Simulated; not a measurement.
# Si2HgS4, PBE: a self-consistent calculation at fixed positions

Program: an electronic-structure code (development build), plane waves with its own PAW datasets. The cell is a known structure type with other elements put in, then strained and with its atoms displaced. It was generated, and needn't be a real material.

## Input

Lengths are in Å, energies in eV and positions fractional. Keys for the starting density, mixing and convergence are left out.

```yaml
crystal:
  lattice:
    - [-0.060205, 5.605755, -0.032303]
    - [5.394677, -0.060205, -0.263367]
    - [2.913422, 2.80297, -5.542436]
  atoms:
    - { symbol: Si, position: [0.511359, 0.495717, 0.982866] }
    - { symbol: Hg, position: [0.010098, 0.013554, 0.993635] }
    - { symbol: Si, position: [0.753224, 0.259282, 0.508245] }
    - { symbol: S, position: [0.395459, 0.424846, 0.726469] }
    - { symbol: S, position: [0.602469, 0.133923, 0.253694] }
    - { symbol: S, position: [0.870809, 0.854174, 0.732429] }
    - { symbol: S, position: [0.13714, 0.593, 0.270947] }
kpoints:
  mp_grid: { grid: [4, 4, 4], shift: [0.0, 0.0, 0.5] }
magnetization:
  spin_polarized: false
scf:
  occupations: { method: fermi_dirac }
  lower_state_search: "off"
hamiltonian:
  pseudopotentials: { kind: paw }
  xc: pbe
basis:
  ecutwfc: 420
```

## Result

- Free energy: -18693.7730 eV per cell, -2670.5390 eV per atom (its zero depends on the PAW datasets)
- Energy extrapolated to zero smearing: -18693.7277 eV per cell
- Valence electrons: 52
- k-points at the start of the run: 32
- Spin: not polarised

Electrons near each atom are the smooth valence density's integral over a sphere (radii in Å: Si 1.40, Hg 1.40, S 1.32). The spheres may overlap, only waves up to 11 Å⁻¹ are summed, and the values aren't ionic charges.

| Atom | Electrons |
|---|---|
| Si 1 | 3.48 |
| Hg 2 | 18.63 |
| Si 3 | 3.31 |
| S 4 | 5.37 |
| S 5 | 5.30 |
| S 6 | 5.40 |
| S 7 | 5.36 |

Long-wave Fourier components of the smooth valence density, as its integral over the cell times exp(-iG·r), in electrons:

| h k l | d, Å | Re | Im |
|---|---|---|---|
| 0 0 1 | 5.376 | 15.0 | 1.01 |
| 0 1 1 | 5.001 | 12.7 | 0.42 |
| 1 0 1 | 4.996 | 12.7 | -2.15 |
| 1 0 0 | 4.944 | 13.0 | 1.26 |
| 0 1 0 | 4.636 | 11.8 | -2.99 |
| 1 -1 0 | 3.924 | 14.9 | 0.60 |
| 1 1 1 | 3.836 | 14.8 | -0.97 |
| 1 -1 -1 | 3.264 | 15.5 | -12.1 |
| 1 1 2 | 3.242 | 16.0 | -12.4 |
| 0 1 2 | 3.121 | 12.6 | -1.92 |
| 1 -1 1 | 3.083 | 14.6 | 11.4 |
| 1 0 2 | 3.037 | 12.9 | 1.60 |
| 1 1 0 | 3.016 | 14.5 | 8.32 |
| 1 0 -1 | 3.002 | 12.2 | -1.86 |

This state isn't known to be the ground state.
